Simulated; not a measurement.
# SmCl6, RPBE: a self-consistent calculation at fixed positions

Program: an electronic-structure code (development build), plane waves with its own PAW datasets. The system is an isolated atom, molecule or cluster in a periodic box.

## Input

Lengths are in Å, energies in eV and positions fractional. Keys for the starting density, mixing and convergence are left out.

```yaml
crystal:
  lattice:
    - [16.353852, 0.0, 0.0]
    - [0.0, 16.353852, 0.0]
    - [0.0, 0.0, 16.353852]
  atoms:
    - { symbol: Sm, position: [0.5, 0.5, 0.5], spin: 5 }
    - { symbol: Cl, position: [0.673810772, 0.5, 0.5] }
    - { symbol: Cl, position: [0.5, 0.673810772, 0.5] }
    - { symbol: Cl, position: [0.326189228, 0.5, 0.5] }
    - { symbol: Cl, position: [0.5, 0.326189228, 0.5] }
    - { symbol: Cl, position: [0.5, 0.5, 0.673810772] }
    - { symbol: Cl, position: [0.5, 0.5, 0.326189228] }
kpoints:
  mp_grid: { grid: [1, 1, 1], shift: [0.0, 0.0, 0.0] }
magnetization:
  spin_polarized: true
scf:
  occupations: { method: gaussian, width: 0.071 }
hamiltonian:
  pseudopotentials: { kind: paw }
  xc: rpbe
basis:
  ecutwfc: 420
```

## Result

- Free energy: -14759.8146 eV per cell, -2108.5449 eV per atom (its zero depends on the PAW datasets)
- Energy extrapolated to zero smearing: -14759.7735 eV per cell
- Valence electrons: 58
- k-points at the start of the run: 1 (the crystal's symmetry wasn't imposed)
- Spin: collinear
- Total spin moment of the cell: about 2.0 μB

Electrons near each atom are the smooth valence density's integral over a sphere (radii in Å: Sm 1.40, Cl 1.28). The spheres may overlap, only waves up to 11 Å⁻¹ are summed, and the values aren't ionic charges. The spin moments are the program's own, from other spheres that don't overlap.

| Atom | Electrons | Spin moment, μB |
|---|---|---|
| Sm 1 | 13.46 | 5.17 |
| Cl 2 | 6.00 | -0.48 |
| Cl 3 | 6.00 | -0.47 |
| Cl 4 | 6.00 | -0.48 |
| Cl 5 | 6.00 | -0.47 |
| Cl 6 | 6.00 | -0.47 |
| Cl 7 | 6.00 | -0.47 |

Long-wave Fourier components of the smooth valence density, as its integral over the cell times exp(-iG·r), in electrons:

| h k l | d, Å | Re | Im |
|---|---|---|---|
| 0 0 1 | 16.354 | -49.1 | 0.00 |
| 0 1 0 | 16.354 | -49.1 | 0.00 |
| 1 0 0 | 16.354 | -49.1 | 0.00 |
| 0 1 1 | 11.564 | 40.6 | 0.00 |
| 0 1 -1 | 11.564 | 40.6 | 0.00 |
| 1 0 1 | 11.564 | 40.6 | 0.00 |
| 1 0 -1 | 11.564 | 40.6 | 0.00 |
| 1 1 0 | 11.564 | 40.6 | 0.00 |
| 1 -1 0 | 11.564 | 40.6 | 0.00 |
| 1 1 1 | 9.442 | -32.5 | 0.00 |
| 1 1 -1 | 9.442 | -32.5 | 0.00 |
| 1 -1 1 | 9.442 | -32.5 | 0.00 |
| 1 -1 -1 | 9.442 | -32.5 | 0.00 |
| 0 0 2 | 8.177 | 32.3 | 0.00 |

This state isn't known to be the ground state.
